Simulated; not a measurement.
# S3Pd2Sr, PBE with spin-orbit coupling: a self-consistent calculation at fixed positions

Program: an electronic-structure code (development build), plane waves with its own PAW datasets. The cell is a known structure type with other elements put in, then strained and with its atoms displaced. It was generated, and needn't be a real material.

## Input

Lengths are in Å, energies in eV and positions fractional. Keys for the starting density, mixing and convergence are left out.

```yaml
crystal:
  lattice:
    - [4.506935, -0.090259, -0.038627]
    - [2.386204, -6.465603, -0.030791]
    - [0.034317, -0.006934, -3.86342]
  atoms:
    - { symbol: S, position: [0.509646, 0.972804, 0.973341] }
    - { symbol: Pd, position: [0.277927, 0.348797, 0.029145], spin: 1, spin_axis: [0.00888, -0.00179, -0.99996] }
    - { symbol: Pd, position: [0.693966, 0.640454, 0.023475], spin: 1, spin_axis: [0.00888, -0.00179, -0.99996] }
    - { symbol: S, position: [0.164144, 0.66632, 0.99575] }
    - { symbol: S, position: [0.865641, 0.340615, 0.03329] }
    - { symbol: Sr, position: [0.946689, 0.023001, 0.474956] }
kpoints:
  mp_grid: { grid: [4, 3, 5], shift: [0.5, 0.0, 0.5] }
magnetization:
  noncollinear: true
  spin_orbit: true
scf:
  occupations: { method: fermi_dirac, width: 0.0752 }
hamiltonian:
  pseudopotentials: { kind: paw_fr }
  xc: pbe
basis:
  ecutwfc: 420
```

## Result

- Free energy: -20200.2775 eV per cell, -3366.7129 eV per atom (its zero depends on the PAW datasets)
- Energy extrapolated to zero smearing: -20200.2592 eV per cell
- Valence electrons: 64
- k-points at the start of the run: 60
- Spin: spinor wavefunctions, with every site's spin moment under 0.01 μB

Electrons near each atom are the smooth valence density's integral over a sphere (radii in Å: S 1.32, Pd 1.40, Sr 1.40). The spheres may overlap, only waves up to 11 Å⁻¹ are summed, and the values aren't ionic charges.

| Atom | Electrons |
|---|---|
| S 1 | 5.70 |
| Pd 2 | 18.21 |
| Pd 3 | 18.30 |
| S 4 | 5.96 |
| S 5 | 6.91 |
| Sr 6 | 8.17 |

Long-wave Fourier components of the smooth valence density, as its integral over the cell times exp(-iG·r), in electrons:

| h k l | d, Å | Re | Im |
|---|---|---|---|
| 0 1 0 | 6.417 | -11.9 | -0.83 |
| 1 1 0 | 4.304 | -11.9 | -1.69 |
| 1 0 0 | 4.197 | -0.56 | 1.26 |
| 0 0 1 | 3.863 | 31.7 | -5.44 |
| 0 1 1 | 3.314 | -21.3 | 3.39 |
| 0 1 -1 | 3.305 | -18.8 | -1.58 |
| 0 2 0 | 3.208 | -1.31 | -0.75 |
| 1 2 0 | 3.167 | 20.3 | 4.05 |
| 1 -1 0 | 3.041 | 17.7 | 4.47 |
| 1 1 1 | 2.901 | -18.7 | -1.92 |
| 1 0 1 | 2.864 | -9.12 | -2.45 |
| 1 1 -1 | 2.850 | -17.7 | -3.99 |
| 1 0 -1 | 2.821 | -9.32 | -1.50 |
| 0 2 1 | 2.472 | -7.81 | 2.01 |

This state isn't known to be the ground state.
